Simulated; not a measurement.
# Sr2Ni2O4, PBE: a self-consistent calculation at fixed positions

Program: an electronic-structure code (development build), plane waves with its own PAW datasets. The cell is a known structure type with other elements put in, at an estimated volume. It was generated, and needn't be a real material.

## Input

Lengths are in Å, energies in eV and positions fractional. Keys for the starting density, mixing and convergence are left out.

```yaml
crystal:
  lattice:
    - [3.56830996, 0.0, 0.0]
    - [1.78415549, -8.17057982, 0.0]
    - [0.0, 0.0, -3.92464131]
  atoms:
    - { symbol: Sr, position: [0.3314, 0.3372, 0.75] }
    - { symbol: Sr, position: [0.6686, 0.6628, 0.25] }
    - { symbol: Ni, position: [0.061, 0.878, 0.75], spin: 2, spin_axis: [1.0, 0.0, 0.0] }
    - { symbol: Ni, position: [0.939, 0.122, 0.25], spin: 2, spin_axis: [-0.5, 0.86602, 0.0] }
    - { symbol: O, position: [0.945, 0.11, 0.75] }
    - { symbol: O, position: [0.055, 0.89, 0.25] }
    - { symbol: O, position: [0.178, 0.644, 0.75] }
    - { symbol: O, position: [0.822, 0.356, 0.25] }
kpoints:
  mp_grid: { grid: [5, 3, 5], shift: [0.0, 0.5, 0.5] }
magnetization:
  noncollinear: true
  spin_orbit: false
scf:
  occupations: { method: fermi_dirac }
hamiltonian:
  pseudopotentials: { kind: paw }
  xc: pbe
basis:
  ecutwfc: 420
```

## Result

- Free energy: -21041.9376 eV per cell, -2630.2422 eV per atom (its zero depends on the PAW datasets)
- Energy extrapolated to zero smearing: -21041.8775 eV per cell
- Valence electrons: 80
- k-points at the start of the run: 24
- Spin: spinor wavefunctions
- Total spin moment of the cell: about (0.7, 1.3, 0.0) μB

Electrons near each atom are the smooth valence density's integral over a sphere (radii in Å: Sr 1.40, Ni 1.38, O 0.95). The spheres may overlap, only waves up to 11 Å⁻¹ are summed, and the values aren't ionic charges. The spin moments are the program's own, under a smooth weight round each atom that overlaps its neighbours', so an atom can show some of a neighbour's spin and they needn't add up to the total.

| Atom | Electrons | Spin moment (x, y, z), μB |
|---|---|---|
| Sr 1 | 8.13 | 0.00, 0.00, 0.00 |
| Sr 2 | 8.13 | 0.00, 0.00, 0.00 |
| Ni 3 | 18.11 | 0.31, 0.54, 0.00 |
| Ni 4 | 18.11 | 0.31, 0.54, 0.00 |
| O 5 | 5.66 | 0.09, 0.15, 0.00 |
| O 6 | 5.66 | 0.09, 0.15, 0.00 |
| O 7 | 5.65 | 0.02, 0.04, 0.00 |
| O 8 | 5.65 | 0.02, 0.04, 0.00 |

Long-wave Fourier components of the smooth valence density, as its integral over the cell times exp(-iG·r), in electrons:

| h k l | d, Å | Re | Im |
|---|---|---|---|
| 0 1 0 | 8.171 | 17.4 | 0.00 |
| 0 2 0 | 4.085 | -5.19 | 0.00 |
| 0 1 1 | 3.538 | -12.2 | 0.00 |
| 0 1 -1 | 3.538 | 12.2 | 0.00 |
| 1 0 0 | 3.486 | 34.6 | 0.00 |
| 1 1 0 | 3.486 | 34.6 | 0.00 |
| 1 2 0 | 2.985 | 15.9 | 0.00 |
| 1 -1 0 | 2.985 | 15.9 | 0.00 |
| 0 2 1 | 2.830 | -17.0 | 0.00 |
| 0 2 -1 | 2.830 | 17.0 | 0.00 |
| 0 3 0 | 2.724 | -5.24 | 0.00 |
| 1 0 1 | 2.606 | 20.8 | 0.00 |
| 1 0 -1 | 2.606 | -20.8 | 0.00 |
| 1 1 1 | 2.606 | -20.8 | 0.00 |

This state isn't known to be the ground state.
